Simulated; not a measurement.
# Ba2CuBrO2, CAM-B3LYP: a self-consistent calculation at fixed positions

Program: an electronic-structure code (development build), plane waves with its own PAW datasets. The cell is strained, with displaced atoms. It was generated, and needn't be a real material.

## Input

Lengths are in Å, energies in eV and positions fractional. Keys for the starting density, mixing and convergence are left out.

```yaml
crystal:
  lattice:
    - [4.297823, 0.01628, -0.001684]
    - [-2.134813, 3.69671, 0.006525]
    - [-2.148068, 1.241841, 9.771733]
  atoms:
    - { symbol: Ba, position: [0.743913, 0.250822, 0.240677] }
    - { symbol: Ba, position: [0.249219, 0.760311, 0.74626] }
    - { symbol: Cu, position: [0.550292, 0.515017, 0.502013], spin: 1.0 }
    - { symbol: Br, position: [0.991037, 0.023688, 0.990309] }
    - { symbol: O, position: [0.425265, 0.520621, 0.302004] }
    - { symbol: O, position: [0.606592, 0.473157, 0.696991] }
kpoints:
  mp_grid: { grid: [3, 3, 1], shift: [0, 0, 0] }
magnetization:
  spin_polarized: true
scf:
  occupations: { method: gaussian, width: 0.1826 }
hamiltonian:
  pseudopotentials: { kind: paw }
  xc: cam_b3lyp
basis:
  ecutwfc: 420
```

## Result

The hybrid ran on the mesh above. Its free energy and density were then corrected to a 5×5×2 mesh, by adding the change that a BLYP run showed between the two meshes.

- Free energy: -22524.9431 eV per cell, -3754.1572 eV per atom (its zero depends on the PAW datasets)
- Valence electrons: 58
- k-points at the start of the run: 5
- Spin: collinear, with every site's spin moment under 0.01 μB

Electrons near each atom are the smooth valence density's integral over a sphere (radii in Å: Ba 1.40, Cu 1.40, Br 1.40, O 0.95). The spheres may overlap, only waves up to 11 Å⁻¹ are summed, and the values aren't ionic charges.

| Atom | Electrons |
|---|---|
| Ba 1 | 7.40 |
| Ba 2 | 7.40 |
| Cu 3 | 18.69 |
| Br 4 | 6.15 |
| O 5 | 5.67 |
| O 6 | 5.69 |

Long-wave Fourier components of the smooth valence density, as its integral over the cell times exp(-iG·r), in electrons:

| h k l | d, Å | Re | Im |
|---|---|---|---|
| 0 0 1 | 9.769 | -15.4 | 0.64 |
| 0 0 2 | 4.885 | 0.51 | -0.89 |
| 1 0 0 | 3.700 | -19.9 | 6.01 |
| 1 -1 -1 | 3.677 | -20.7 | 4.96 |
| 0 1 0 | 3.674 | -21.7 | 0.69 |
| 1 0 -1 | 3.614 | 17.6 | -5.33 |
| 0 1 1 | 3.594 | 14.9 | -1.97 |
| 1 -1 0 | 3.591 | 17.5 | -4.07 |
| 1 0 1 | 3.325 | 23.7 | -3.78 |
| 1 -1 -2 | 3.310 | 24.6 | -2.68 |
| 0 1 -1 | 3.302 | 28.4 | -2.55 |
| 0 0 3 | 3.256 | -4.02 | 1.20 |
| 1 0 -2 | 3.146 | -8.02 | 3.73 |
| 0 1 2 | 3.136 | -5.52 | 1.83 |

This state isn't known to be the ground state.
